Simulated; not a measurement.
# PbBiCd2Br2Se4, a composed functional: a self-consistent calculation at fixed positions

Program: an electronic-structure code (development build), plane waves with its own PAW datasets. The cell is a crystal's, with a point defect. It was generated, and needn't be a real material.

## Input

Lengths are in Å, energies in eV and positions fractional. Keys for the starting density, mixing and convergence are left out.

```yaml
crystal:
  lattice:
    - [0.007957, 4.013602, -0.008722]
    - [6.525762, -1.993932, 0.006855]
    - [0.176425, 0.021187, -9.664848]
  atoms:
    - { symbol: Pb, position: [0.255123, 0.562227, 0.298089] }
    - { symbol: Bi, position: [0.684002, 0.445279, 0.701895] }
    - { symbol: Cd, position: [0.013324, 0.000203, 0.504468] }
    - { symbol: Cd, position: [0.984131, 0.999311, 0.004301] }
    - { symbol: Br, position: [0.645885, 0.286866, 0.069886] }
    - { symbol: Br, position: [0.389416, 0.737564, 0.942265] }
    - { symbol: Se, position: [0.905186, 0.850215, 0.260021] }
    - { symbol: Se, position: [0.111938, 0.148073, 0.74442] }
    - { symbol: Se, position: [0.308307, 0.688503, 0.541586] }
    - { symbol: Se, position: [0.617924, 0.279985, 0.435926] }
kpoints:
  mp_grid: { grid: [3, 2, 1], shift: [0, 0, 0] }
magnetization:
  spin_polarized: false
scf:
  occupations: { method: gaussian, width: 0.0113 }
hamiltonian:
  pseudopotentials: { kind: paw }
  xc:
    exchange: pbe
    correlation: pbe
    exx: { coeff: 0.195, omega: 0.284 }
basis:
  ecutwfc: 420
```

## Result

The hybrid ran on the mesh above. Its free energy and density were then corrected to a 5×3×2 mesh, by adding the change that a PBE run showed between the two meshes.

- Free energy: -68277.2601 eV per cell, -6827.7260 eV per atom (its zero depends on the PAW datasets)
- Valence electrons: 147
- k-points at the start of the run: 4
- Spin: not polarised

Electrons near each atom are the smooth valence density's integral over a sphere (radii in Å: Pb 1.40, Bi 1.40, Cd 1.40, Br 1.40, Se 1.40). The spheres may overlap, only waves up to 11 Å⁻¹ are summed, and the values aren't ionic charges.

| Atom | Electrons |
|---|---|
| Pb 1 | 12.01 |
| Bi 2 | 12.67 |
| Cd 3 | 18.80 |
| Cd 4 | 18.69 |
| Br 5 | 6.08 |
| Br 6 | 6.14 |
| Se 7 | 15.06 |
| Se 8 | 15.13 |
| Se 9 | 15.14 |
| Se 10 | 14.98 |

Long-wave Fourier components of the smooth valence density, as its integral over the cell times exp(-iG·r), in electrons:

| h k l | d, Å | Re | Im |
|---|---|---|---|
| 0 0 1 | 9.665 | -26.5 | -1.62 |
| 0 1 0 | 6.529 | 20.5 | -0.27 |
| 0 1 1 | 5.455 | 29.1 | -0.52 |
| 0 1 -1 | 5.366 | -5.95 | 0.66 |
| 0 0 2 | 4.832 | 16.8 | 0.95 |
| 0 1 2 | 3.918 | 27.1 | 2.21 |
| 0 1 -2 | 3.851 | 21.0 | 1.61 |
| 1 0 0 | 3.841 | 26.9 | -3.78 |
| 1 -1 0 | 3.832 | 31.2 | -4.16 |
| 1 0 1 | 3.581 | 14.2 | 4.84 |
| 1 -1 -1 | 3.564 | 8.30 | 0.41 |
| 1 -1 1 | 3.561 | 11.0 | 9.18 |
| 1 0 -1 | 3.558 | 1.23 | 8.21 |
| 0 2 0 | 3.264 | 8.66 | -3.09 |

This state isn't known to be the ground state.
